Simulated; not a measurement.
# Pb8, r2SCAN: a self-consistent calculation at fixed positions

Program: an electronic-structure code (development build), plane waves with its own PAW datasets. The cell is disordered. It was generated, and needn't be a real material.

## Input

Lengths are in Å, energies in eV and positions fractional. Keys for the starting density, mixing and convergence are left out.

```yaml
crystal:
  lattice:
    - [5.463397, -1.081434, 0.209901]
    - [-0.142968, 7.38867, 1.11181]
    - [-0.158381, 0.20992, 6.750655]
  atoms:
    - { symbol: Pb, position: [0.041203, 0.189916, 0.124348] }
    - { symbol: Pb, position: [0.477578, 0.963049, 0.261168] }
    - { symbol: Pb, position: [0.580186, 0.221804, 0.809521] }
    - { symbol: Pb, position: [0.448817, 0.632694, 0.795977] }
    - { symbol: Pb, position: [0.578599, 0.431284, 0.244205] }
    - { symbol: Pb, position: [0.933356, 0.809952, 0.489791] }
    - { symbol: Pb, position: [0.986096, 0.772797, 0.978772] }
    - { symbol: Pb, position: [0.073331, 0.400687, 0.513374] }
kpoints:
  mp_grid: { grid: [4, 3, 3], shift: [0.5, 0.0, 0.0] }
magnetization:
  spin_polarized: false
scf:
  occupations: { method: fermi_dirac }
  lower_state_search: "off"
hamiltonian:
  pseudopotentials: { kind: paw }
  xc: r2scan
basis:
  ecutwfc: 500
```

## Result

- Free energy: -95365.9672 eV per cell, -11920.7459 eV per atom (its zero depends on the PAW datasets)
- Energy extrapolated to zero smearing: -95365.8861 eV per cell
- Valence electrons: 112
- k-points at the start of the run: 18
- Spin: not polarised

Electrons near each atom are the smooth valence density's integral over a sphere (radii in Å: Pb 1.40). The spheres may overlap, only waves up to 11 Å⁻¹ are summed, and the values aren't ionic charges.

| Atom | Electrons |
|---|---|
| Pb 1 | 11.99 |
| Pb 2 | 11.97 |
| Pb 3 | 11.94 |
| Pb 4 | 11.98 |
| Pb 5 | 11.99 |
| Pb 6 | 11.99 |
| Pb 7 | 11.96 |
| Pb 8 | 11.97 |

Long-wave Fourier components of the smooth valence density, as its integral over the cell times exp(-iG·r), in electrons:

| h k l | d, Å | Re | Im |
|---|---|---|---|
| 0 1 0 | 7.188 | -4.48 | -0.31 |
| 0 0 1 | 6.638 | 3.89 | -7.93 |
| 1 0 0 | 5.449 | 0.89 | 3.30 |
| 0 1 1 | 5.402 | -0.50 | -12.1 |
| 1 -1 0 | 4.861 | 4.83 | -5.95 |
| 0 1 -1 | 4.480 | 13.1 | 6.85 |
| 1 0 1 | 4.313 | -6.27 | -3.35 |
| 1 0 -1 | 4.117 | -7.27 | 4.32 |
| 1 -1 -1 | 4.088 | 6.44 | -3.41 |
| 1 1 0 | 3.960 | 3.87 | 8.25 |
| 1 -1 1 | 3.775 | 0.81 | -8.36 |
| 1 1 1 | 3.626 | 0.38 | 5.22 |
| 0 2 0 | 3.594 | -14.0 | 9.67 |
| 0 2 1 | 3.439 | 3.95 | -36.5 |

This state isn't known to be the ground state.
